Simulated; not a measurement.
# ReOCl4, a composed functional: a self-consistent calculation at fixed positions

Program: an electronic-structure code (development build), plane waves with its own PAW datasets. The cell is a known structure type with other elements put in, at an estimated volume. It was generated, and needn't be a real material.

## Input

Lengths are in Å, energies in eV and positions fractional. Keys for the starting density, mixing and convergence are left out.

```yaml
crystal:
  lattice:
    - [0.0, 0.0, 4.002607]
    - [4.248073, -4.248073, 2.001303]
    - [4.248073, 4.248073, -2.001303]
  atoms:
    - { symbol: Re, position: [0.0, 0.0, 0.0] }
    - { symbol: O, position: [0.545, 0.0, 0.0] }
    - { symbol: Cl, position: [0.3373, 0.8085, 0.3253] }
    - { symbol: Cl, position: [0.1458, 0.6747, 0.8085] }
    - { symbol: Cl, position: [0.8205, 0.1915, 0.6747] }
    - { symbol: Cl, position: [0.012, 0.3253, 0.1915] }
kpoints:
  mp_grid: { grid: [5, 3, 3], shift: [0.5, 0.0, 0.0] }
magnetization:
  spin_polarized: false
scf:
  occupations: { method: gaussian, width: 0.2252 }
  lower_state_search: "off"
hamiltonian:
  pseudopotentials: { kind: paw }
  xc: { exchange: r2scan, correlation: pbe }
basis:
  ecutwfc: 500
```

## Result

- Free energy: -15784.8224 eV per cell, -2630.8037 eV per atom (its zero depends on the PAW datasets)
- Energy extrapolated to zero smearing: -15784.7594 eV per cell
- Valence electrons: 49
- k-points at the start of the run: 23
- Spin: not polarised

Electrons near each atom are the smooth valence density's integral over a sphere (radii in Å: Re 1.40, O 0.95, Cl 1.28). The spheres may overlap, only waves up to 11 Å⁻¹ are summed, and the values aren't ionic charges.

| Atom | Electrons |
|---|---|
| Re 1 | 13.89 |
| O 2 | 5.69 |
| Cl 3 | 6.24 |
| Cl 4 | 6.24 |
| Cl 5 | 6.24 |
| Cl 6 | 6.24 |

Long-wave Fourier components of the smooth valence density, as the integral over the cell of the density times exp(-iG·r), in electrons:

| h k l | d, Å | Re | Im |
|---|---|---|---|
| 0 0 1 | 6.008 | 16.8 | 0.00 |
| 0 1 0 | 6.008 | 16.8 | 0.00 |
| 0 1 1 | 4.248 | 12.3 | 0.00 |
| 0 1 -1 | 4.248 | 12.3 | 0.00 |
| 1 1 -1 | 3.621 | 11.4 | -2.16 |
| 1 0 0 | 3.621 | 11.4 | -2.16 |
| 1 0 -1 | 3.621 | 11.4 | -2.16 |
| 1 1 0 | 3.621 | 11.4 | -2.16 |
| 0 0 2 | 3.004 | 3.04 | 0.00 |
| 0 2 0 | 3.004 | 3.04 | 0.00 |
| 1 0 1 | 2.756 | 2.38 | 1.72 |
| 1 0 -2 | 2.756 | -5.83 | 6.15 |
| 1 1 1 | 2.756 | -5.83 | 6.15 |
| 1 1 -2 | 2.756 | 2.38 | 1.72 |

This state isn't known to be the ground state.
